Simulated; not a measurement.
# Te4La2, r2SCAN: a self-consistent calculation at fixed positions

Program: an electronic-structure code (development build), plane waves with its own PAW datasets. The cell matches entry 9008337 of the Crystallography Open Database, at 1.028 times its volume per atom.

## Input

Lengths are in Å, energies in eV and positions fractional. Keys for the starting density, mixing and convergence are left out.

```yaml
crystal:
  lattice:
    - [4.59741845, 0.0, 0.0]
    - [0.0, 4.59741845, 0.0]
    - [0.0, 0.0, 9.25941873]
  atoms:
    - { symbol: Te, position: [0.0, 0.0, 0.0] }
    - { symbol: Te, position: [0.5, 0.5, 0.0] }
    - { symbol: Te, position: [0.5, 0.0, 0.638] }
    - { symbol: Te, position: [0.0, 0.5, 0.362] }
    - { symbol: La, position: [0.5, 0.0, 0.275] }
    - { symbol: La, position: [0.0, 0.5, 0.725] }
kpoints:
  mp_grid: { grid: [4, 4, 2], shift: [0.5, 0.5, 0.0] }
magnetization:
  spin_polarized: false
scf:
  occupations: { method: fermi_dirac }
  lower_state_search: "off"
hamiltonian:
  pseudopotentials: { kind: paw }
  xc: r2scan
basis:
  ecutwfc: 500
```

## Result

- Free energy: -40518.2840 eV per cell, -6753.0473 eV per atom (its zero depends on the PAW datasets)
- Energy extrapolated to zero smearing: -40518.2487 eV per cell
- Valence electrons: 86
- k-points at the start of the run: 6
- Spin: not polarised

Electrons near each atom are the smooth valence density's integral over a sphere (radii in Å: Te 1.40, La 1.40). The spheres may overlap, only waves up to 11 Å⁻¹ are summed, and the values aren't ionic charges.

| Atom | Electrons |
|---|---|
| Te 1 | 14.09 |
| Te 2 | 14.09 |
| Te 3 | 14.22 |
| Te 4 | 14.22 |
| La 5 | 8.09 |
| La 6 | 8.09 |

Long-wave Fourier components of the smooth valence density, as its integral over the cell times exp(-iG·r), in electrons:

| h k l | d, Å | Re | Im |
|---|---|---|---|
| 0 0 1 | 9.259 | 7.50 | 0.00 |
| 0 0 2 | 4.630 | 8.07 | 0.00 |
| 0 1 1 | 4.118 | 0.00 | 6.21 |
| 0 1 -1 | 4.118 | 0.00 | -6.21 |
| 1 0 1 | 4.118 | 0.00 | -6.21 |
| 1 0 -1 | 4.118 | 0.00 | 6.21 |
| 0 1 2 | 3.262 | 0.00 | -17.2 |
| 0 1 -2 | 3.262 | 0.00 | 17.2 |
| 1 0 2 | 3.262 | 0.00 | 17.2 |
| 1 0 -2 | 3.262 | 0.00 | -17.2 |
| 1 1 0 | 3.251 | -9.07 | 0.00 |
| 1 -1 0 | 3.251 | -9.07 | 0.00 |
| 0 0 3 | 3.087 | 39.3 | 0.00 |
| 1 1 1 | 3.067 | 32.9 | 0.00 |

This state isn't known to be the ground state.
